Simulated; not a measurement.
# NCa3Bi, r2SCAN: a self-consistent calculation at fixed positions

Program: an electronic-structure code (development build), plane waves with its own PAW datasets. The cell is a crystal's, with a point defect. It was generated, and needn't be a real material.

## Input

Lengths are in Å, energies in eV and positions fractional. Keys for the starting density, mixing and convergence are left out.

```yaml
crystal:
  lattice:
    - [4.905422, 0.064314, 0.015372]
    - [0.064314, 4.944041, -0.006061]
    - [0.015372, -0.006061, 4.859587]
  atoms:
    - { symbol: "N", position: [0.496056, 0.487296, 0.497217] }
    - { symbol: Ca, position: [0.005608, 0.004725, 0.002159] }
    - { symbol: Ca, position: [0.005807, 0.496808, 0.494973] }
    - { symbol: Bi, position: [0.509561, 0.007467, 0.490664] }
    - { symbol: Ca, position: [0.506122, 0.49889, 0.010792] }
kpoints:
  mp_grid: { grid: [4, 4, 4], shift: [0.5, 0.5, 0.5] }
magnetization:
  spin_polarized: false
scf:
  occupations: { method: fermi_dirac }
  lower_state_search: "off"
hamiltonian:
  pseudopotentials: { kind: paw }
  xc: r2scan
basis:
  ecutwfc: 500
```

## Result

- Free energy: -18263.0132 eV per cell, -3652.6026 eV per atom (its zero depends on the PAW datasets)
- Energy extrapolated to zero smearing: -18263.0091 eV per cell
- Valence electrons: 50
- k-points at the start of the run: 32
- Spin: not polarised

Electrons near each atom are the smooth valence density's integral over a sphere (radii in Å: N 1.02, Ca 1.40, Bi 1.40). The spheres may overlap, only waves up to 11 Å⁻¹ are summed, and the values aren't ionic charges.

| Atom | Electrons |
|---|---|
| N 1 | 4.76 |
| Ca 2 | 8.45 |
| Ca 3 | 8.54 |
| Bi 4 | 12.94 |
| Ca 5 | 8.56 |

Long-wave Fourier components of the smooth valence density, as the integral over the cell of the density times exp(-iG·r), in electrons:

| h k l | d, Å | Re | Im |
|---|---|---|---|
| 0 1 0 | 4.943 | -0.81 | -1.32 |
| 1 0 0 | 4.904 | -8.38 | 0.33 |
| 0 0 1 | 4.859 | -8.35 | -1.62 |
| 1 1 0 | 3.528 | 0.86 | 0.90 |
| 0 1 -1 | 3.470 | 0.93 | 0.55 |
| 1 0 1 | 3.463 | 6.84 | 0.55 |
| 0 1 1 | 3.461 | 0.86 | 0.69 |
| 1 0 -1 | 3.441 | 6.72 | -0.93 |
| 1 -1 0 | 3.437 | 0.90 | -0.03 |
| 1 1 1 | 2.858 | 20.1 | -1.63 |
| 1 1 -1 | 2.851 | 19.9 | -1.84 |
| 1 -1 1 | 2.814 | 19.7 | -0.38 |
| 1 -1 -1 | 2.798 | 19.6 | -0.59 |
| 0 2 0 | 2.471 | 23.8 | -0.11 |

This state isn't known to be the ground state.
